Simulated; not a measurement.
# V6Ge2, PBE: a self-consistent calculation at fixed positions

Program: an electronic-structure code (development build), plane waves with its own PAW datasets. The cell is a known structure type with other elements put in, then strained and with its atoms displaced. It was generated, and needn't be a real material.

## Input

Lengths are in Å, energies in eV and positions fractional. Keys for the starting density, mixing and convergence are left out.

```yaml
crystal:
  lattice:
    - [5.318682, 0.011979, -0.003924]
    - [-2.648967, 4.57697, -0.019412]
    - [-0.003205, -0.020159, 4.340453]
  atoms:
    - { symbol: V, position: [0.84414, 0.714175, 0.184693] }
    - { symbol: V, position: [0.167217, 0.873994, 0.744232] }
    - { symbol: V, position: [0.31912, 0.164005, 0.256595] }
    - { symbol: V, position: [0.152271, 0.313875, 0.751801] }
    - { symbol: V, position: [0.81233, 0.154569, 0.253055] }
    - { symbol: V, position: [0.675471, 0.830257, 0.735887] }
    - { symbol: Ge, position: [0.339148, 0.643681, 0.288758] }
    - { symbol: Ge, position: [0.608117, 0.289905, 0.73113] }
kpoints:
  mp_grid: { grid: [4, 4, 4], shift: [0.5, 0.0, 0.5] }
magnetization:
  spin_polarized: false
scf:
  occupations: { method: fermi_dirac }
  lower_state_search: "off"
hamiltonian:
  pseudopotentials: { kind: paw }
  xc: pbe
basis:
  ecutwfc: 420
```

## Result

- Free energy: -26064.5668 eV per cell, -3258.0708 eV per atom (its zero depends on the PAW datasets)
- Energy extrapolated to zero smearing: -26064.4240 eV per cell
- Valence electrons: 106
- k-points at the start of the run: 32
- Spin: not polarised

Electrons near each atom are the smooth valence density's integral over a sphere (radii in Å: V 1.40, Ge 1.40). The spheres may overlap, only waves up to 11 Å⁻¹ are summed, and the values aren't ionic charges.

| Atom | Electrons |
|---|---|
| V 1 | 12.67 |
| V 2 | 12.79 |
| V 3 | 12.75 |
| V 4 | 12.66 |
| V 5 | 12.58 |
| V 6 | 12.70 |
| Ge 7 | 13.45 |
| Ge 8 | 13.57 |

Long-wave Fourier components of the smooth valence density, as its integral over the cell times exp(-iG·r), in electrons:

| h k l | d, Å | Re | Im |
|---|---|---|---|
| 1 0 0 | 4.609 | -3.18 | -2.00 |
| 1 -1 0 | 4.591 | 7.44 | 0.30 |
| 0 1 0 | 4.583 | 7.46 | -2.61 |
| 0 0 1 | 4.340 | -1.82 | 1.10 |
| 1 0 -1 | 3.169 | 5.24 | 5.16 |
| 0 1 -1 | 3.166 | -4.53 | -0.73 |
| 1 -1 1 | 3.159 | 9.59 | -3.14 |
| 1 0 1 | 3.151 | 3.76 | 2.64 |
| 1 -1 -1 | 3.149 | -2.99 | -4.55 |
| 0 1 1 | 3.137 | 4.74 | 5.00 |
| 2 -1 0 | 2.659 | 2.10 | 0.21 |
| 1 1 0 | 2.654 | 1.32 | 6.58 |
| 1 -2 0 | 2.644 | 4.43 | -11.0 |
| 2 0 0 | 2.305 | -23.0 | -2.05 |

This state isn't known to be the ground state.
